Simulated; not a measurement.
# Ni2TaGaIn8, a composed functional: a self-consistent calculation at fixed positions

Program: an electronic-structure code (development build), plane waves with its own PAW datasets. The cell is a stack of two films. It was generated, and needn't be a real material.

## Input

Lengths are in Å, energies in eV and positions fractional. Keys for the starting density, mixing and convergence are left out.

```yaml
crystal:
  lattice:
    - [4.318899, 0.01044, -0.019855]
    - [2.150409, -3.736407, 0.029339]
    - [-0.090135, -0.205838, 19.66855]
  atoms:
    - { symbol: Ni, position: [0.301536, 0.31342, 0.052786] }
    - { symbol: Ni, position: [0.971701, 0.024769, 0.13559] }
    - { symbol: Ta, position: [0.631207, 0.655892, 0.099759] }
    - { symbol: Ga, position: [0.048368, 0.014409, 0.013497] }
    - { symbol: In, position: [0.303058, 0.581696, 0.249744] }
    - { symbol: In, position: [0.651568, 0.018447, 0.459749] }
    - { symbol: In, position: [0.001154, 0.234423, 0.655692] }
    - { symbol: In, position: [0.281321, 0.632869, 0.838147] }
    - { symbol: In, position: [0.656984, 0.950968, 0.296509] }
    - { symbol: In, position: [0.022283, 0.264108, 0.491337] }
    - { symbol: In, position: [0.328598, 0.613368, 0.700668] }
    - { symbol: In, position: [0.708594, 0.985161, 0.906069] }
kpoints:
  mp_grid: { grid: [5, 5, 1], shift: [0.0, 0.5, 0.5] }
magnetization:
  spin_polarized: false
scf:
  occupations: { method: gaussian, width: 0.0145 }
  lower_state_search: "off"
hamiltonian:
  pseudopotentials: { kind: paw }
  xc: { exchange: slater, correlation: pbe }
basis:
  ecutwfc: 420
```

## Result

- Free energy: -67959.8438 eV per cell, -5663.3203 eV per atom (its zero depends on the PAW datasets)
- Energy extrapolated to zero smearing: -67959.8428 eV per cell
- Valence electrons: 166
- k-points at the start of the run: 13
- Spin: not polarised

Electrons near each atom are the smooth valence density's integral over a sphere (radii in Å: Ni 1.38, Ta 1.40, Ga 1.40, In 1.40). The spheres may overlap, only waves up to 11 Å⁻¹ are summed, and the values aren't ionic charges.

| Atom | Electrons |
|---|---|
| Ni 1 | 17.69 |
| Ni 2 | 17.64 |
| Ta 3 | 11.02 |
| Ga 4 | 12.24 |
| In 5 | 11.57 |
| In 6 | 11.70 |
| In 7 | 11.56 |
| In 8 | 11.52 |
| In 9 | 11.56 |
| In 10 | 11.70 |
| In 11 | 11.66 |
| In 12 | 11.51 |

Long-wave Fourier components of the smooth valence density, as its integral over the cell times exp(-iG·r), in electrons:

| h k l | d, Å | Re | Im |
|---|---|---|---|
| 0 0 1 | 19.665 | 29.3 | -16.0 |
| 0 0 2 | 9.832 | 12.6 | -23.9 |
| 0 0 3 | 6.555 | -0.87 | -20.3 |
| 0 0 4 | 4.916 | 3.35 | -3.35 |
| 0 0 5 | 3.933 | -44.1 | -42.8 |
| 1 0 0 | 3.748 | 10.5 | -11.7 |
| 0 1 0 | 3.741 | 20.2 | -8.73 |
| 1 1 0 | 3.733 | 18.3 | 16.3 |
| 1 0 -1 | 3.694 | -9.44 | -14.6 |
| 0 1 1 | 3.689 | 5.59 | -9.42 |
| 1 0 1 | 3.669 | 12.5 | -10.9 |
| 1 1 1 | 3.669 | 20.4 | 19.1 |
| 1 1 -1 | 3.666 | 6.50 | 4.91 |
| 0 1 -1 | 3.661 | 6.74 | 21.7 |

This state isn't known to be the ground state.
